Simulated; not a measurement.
# C2Cl2O4Te2, PBE: a self-consistent calculation at fixed positions

Program: an electronic-structure code (development build), plane waves with its own PAW datasets. The cell is a known structure type with other elements put in, at an estimated volume. It was generated, and needn't be a real material.

## Input

Lengths are in Å, energies in eV and positions fractional. Keys for the starting density, mixing and convergence are left out.

```yaml
crystal:
  lattice:
    - [3.018471, 2.983058, 0.0]
    - [3.018471, -2.983058, 0.0]
    - [0.872969, 0.0, -9.533299]
  atoms:
    - { symbol: C, position: [0.633, 0.367, 0.5] }
    - { symbol: C, position: [0.367, 0.633, 0.5] }
    - { symbol: Cl, position: [0.273, 0.273, 0.8811] }
    - { symbol: Cl, position: [0.727, 0.727, 0.1189] }
    - { symbol: O, position: [0.788, 0.328, 0.6109] }
    - { symbol: O, position: [0.672, 0.212, 0.3891] }
    - { symbol: O, position: [0.212, 0.672, 0.3891] }
    - { symbol: O, position: [0.328, 0.788, 0.6109] }
    - { symbol: Te, position: [0.7732, 0.7732, 0.777] }
    - { symbol: Te, position: [0.2268, 0.2268, 0.223] }
kpoints:
  mp_grid: { grid: [4, 4, 2], shift: [0.5, 0.5, 0.0] }
magnetization:
  spin_polarized: false
scf:
  occupations: { method: fermi_dirac }
  lower_state_search: "off"
hamiltonian:
  pseudopotentials: { kind: paw }
  xc: pbe
basis:
  ecutwfc: 420
```

## Result

- Free energy: -18884.6796 eV per cell, -1888.4680 eV per atom (its zero depends on the PAW datasets)
- Energy extrapolated to zero smearing: -18884.5793 eV per cell
- Valence electrons: 78
- k-points at the start of the run: 12
- Spin: not polarised

Electrons near each atom are the smooth valence density's integral over a sphere (radii in Å: C 1.06, Cl 1.28, O 0.95, Te 1.40). The spheres may overlap, only waves up to 11 Å⁻¹ are summed, and the values aren't ionic charges.

| Atom | Electrons |
|---|---|
| C 1 | 5.32 |
| C 2 | 5.32 |
| Cl 3 | 6.05 |
| Cl 4 | 6.05 |
| O 5 | 5.85 |
| O 6 | 5.85 |
| O 7 | 5.85 |
| O 8 | 5.85 |
| Te 9 | 13.63 |
| Te 10 | 13.63 |

Long-wave Fourier components of the smooth valence density, as its integral over the cell times exp(-iG·r), in electrons:

| h k l | d, Å | Re | Im |
|---|---|---|---|
| 0 0 1 | 9.533 | -10.6 | 0.00 |
| 0 0 2 | 4.767 | -12.8 | 0.00 |
| 0 1 0 | 4.235 | -4.20 | 0.00 |
| 1 0 0 | 4.235 | -4.20 | 0.00 |
| 0 1 1 | 3.966 | -11.3 | 0.00 |
| 1 0 1 | 3.966 | -11.3 | 0.00 |
| 0 1 -1 | 3.781 | 20.6 | 0.00 |
| 1 0 -1 | 3.781 | 20.6 | 0.00 |
| 0 1 2 | 3.272 | -4.40 | 0.00 |
| 1 0 2 | 3.272 | -4.40 | 0.00 |
| 0 0 3 | 3.178 | -9.40 | 0.00 |
| 0 1 -2 | 3.070 | -7.52 | 0.00 |
| 1 0 -2 | 3.070 | -7.52 | 0.00 |
| 1 1 0 | 3.006 | -6.97 | 0.00 |

This state isn't known to be the ground state.
